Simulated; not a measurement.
# SmZn3, r2SCAN +U: a self-consistent calculation at fixed positions

Program: an electronic-structure code (development build), plane waves with its own PAW datasets. The cell is a known structure type with other elements put in, at an estimated volume. It was generated, and needn't be a real material.

## Input

Lengths are in Å, energies in eV and positions fractional. Keys for the starting density, mixing and convergence are left out.

```yaml
crystal:
  lattice:
    - [0.0, 3.620373, 3.620373]
    - [3.620373, 0.0, 3.620373]
    - [3.620373, 3.620373, 0.0]
  atoms:
    - { symbol: Sm, position: [0.0, 0.0, 0.0] }
    - { symbol: Zn, position: [0.5, 0.5, 0.5] }
    - { symbol: Zn, position: [0.25, 0.25, 0.25] }
    - { symbol: Zn, position: [0.75, 0.75, 0.75] }
kpoints:
  mp_grid: { grid: [4, 4, 4], shift: [0.0, 0.0, 0.0] }
magnetization:
  spin_polarized: false
scf:
  occupations: { method: cold, width: 0.0366 }
hamiltonian:
  pseudopotentials: { kind: paw }
  xc: r2scan
  hubbard:
    projectors: all-electron-ortho-atomic
    sites: [{ species: Sm, l: f, u_eff: 6.05 }]
basis:
  ecutwfc: 500
```

## Result

- Free energy: -18229.3318 eV per cell, -4557.3329 eV per atom (its zero depends on the PAW datasets)
- Energy extrapolated to zero smearing: -18229.3317 eV per cell
- Valence electrons: 52
- k-points at the start of the run: 36 (the crystal's symmetry wasn't imposed)
- Spin: not polarised

Electrons near each atom are the smooth valence density's integral over a sphere (radii in Å: Sm 1.40, Zn 1.40). The spheres may overlap, only waves up to 11 Å⁻¹ are summed, and the values aren't ionic charges.

| Atom | Electrons |
|---|---|
| Sm 1 | 13.86 |
| Zn 2 | 10.98 |
| Zn 3 | 11.03 |
| Zn 4 | 11.03 |

Eigenvalues of the Hubbard occupation matrices (for one spin):

- Sm 1 4f: 0.00 0.00 0.00 0.00 0.97 0.98 0.98

Long-wave Fourier components of the smooth valence density, as the integral over the cell of the density times exp(-iG·r), in electrons:

| h k l | d, Å | Re | Im |
|---|---|---|---|
| 0 0 1 | 4.180 | 1.45 | 0.00 |
| 0 1 0 | 4.180 | 1.45 | 0.00 |
| 1 0 0 | 4.180 | 1.45 | 0.00 |
| 1 1 1 | 4.180 | 1.45 | 0.00 |
| 0 1 1 | 3.620 | 0.97 | 0.00 |
| 1 0 1 | 3.620 | 0.97 | 0.00 |
| 1 1 0 | 3.620 | 0.97 | 0.00 |
| 1 2 1 | 2.560 | 30.4 | 0.00 |
| 2 1 1 | 2.560 | 30.4 | 0.00 |
| 0 1 -1 | 2.560 | 30.4 | 0.00 |
| 1 0 -1 | 2.560 | 30.4 | 0.00 |
| 1 1 2 | 2.560 | 30.4 | 0.00 |
| 1 -1 0 | 2.560 | 30.4 | 0.00 |
| 0 1 2 | 2.183 | -0.75 | 0.00 |

This state isn't known to be the ground state. Spin polarisation was switched off, and a magnetic state may lie much lower.
